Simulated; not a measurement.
# TbRu3B2, PBE: a self-consistent calculation at fixed positions

Program: an electronic-structure code (development build), plane waves with its own PAW datasets. The cell matches entry 1510821 of the Crystallography Open Database, at 1.006 times its volume per atom.

## Input

Lengths are in Å, energies in eV and positions fractional. Keys for the starting density, mixing and convergence are left out.

```yaml
crystal:
  lattice:
    - [5.50521439, 0.0, 0.0]
    - [-2.75260719, 4.76765592, 0.0]
    - [0.0, 0.0, 3.01559514]
  atoms:
    - { symbol: Tb, position: [0.0, 0.0, 0.0] }
    - { symbol: Ru, position: [0.5, 0.0, 0.5] }
    - { symbol: Ru, position: [0.5, 0.5, 0.5] }
    - { symbol: Ru, position: [0.0, 0.5, 0.5] }
    - { symbol: B, position: [0.3333, 0.6667, 0.0] }
    - { symbol: B, position: [0.6666, 0.3333, 0.0] }
kpoints:
  mp_grid: { grid: [4, 4, 6], shift: [0.0, 0.0, 0.0] }
magnetization:
  spin_polarized: false
scf:
  occupations: { method: fermi_dirac }
  lower_state_search: "off"
hamiltonian:
  pseudopotentials: { kind: paw }
  xc: pbe
basis:
  ecutwfc: 420
```

## Result

- Free energy: -27889.2785 eV per cell, -4648.2131 eV per atom (its zero depends on the PAW datasets)
- Energy extrapolated to zero smearing: -27888.8806 eV per cell
- Valence electrons: 73
- k-points at the start of the run: 28
- Spin: not polarised

Electrons near each atom are the smooth valence density's integral over a sphere (radii in Å: Tb 1.40, Ru 1.40, B 1.15). The spheres may overlap, only waves up to 11 Å⁻¹ are summed, and the values aren't ionic charges.

| Atom | Electrons |
|---|---|
| Tb 1 | 16.97 |
| Ru 2 | 15.50 |
| Ru 3 | 15.50 |
| Ru 4 | 15.50 |
| B 5 | 3.16 |
| B 6 | 3.16 |

Long-wave Fourier components of the smooth valence density, as its integral over the cell times exp(-iG·r), in electrons:

| h k l | d, Å | Re | Im |
|---|---|---|---|
| 0 1 0 | 4.768 | 0.05 | 0.00 |
| 1 -1 0 | 4.768 | 0.05 | 0.00 |
| 1 0 0 | 4.768 | 0.05 | 0.00 |
| 0 0 1 | 3.016 | -14.6 | 0.00 |
| 1 1 0 | 2.753 | 4.17 | 0.00 |
| 1 -2 0 | 2.753 | 4.17 | 0.00 |
| 2 -1 0 | 2.753 | 4.17 | 0.00 |
| 0 1 1 | 2.549 | 17.2 | 0.00 |
| 0 1 -1 | 2.549 | 17.2 | 0.00 |
| 1 0 1 | 2.549 | 17.2 | 0.00 |
| 1 0 -1 | 2.549 | 17.2 | 0.00 |
| 1 -1 1 | 2.549 | 17.2 | 0.00 |
| 1 -1 -1 | 2.549 | 17.2 | 0.00 |
| 0 2 0 | 2.384 | 30.9 | 0.00 |

This state isn't known to be the ground state.
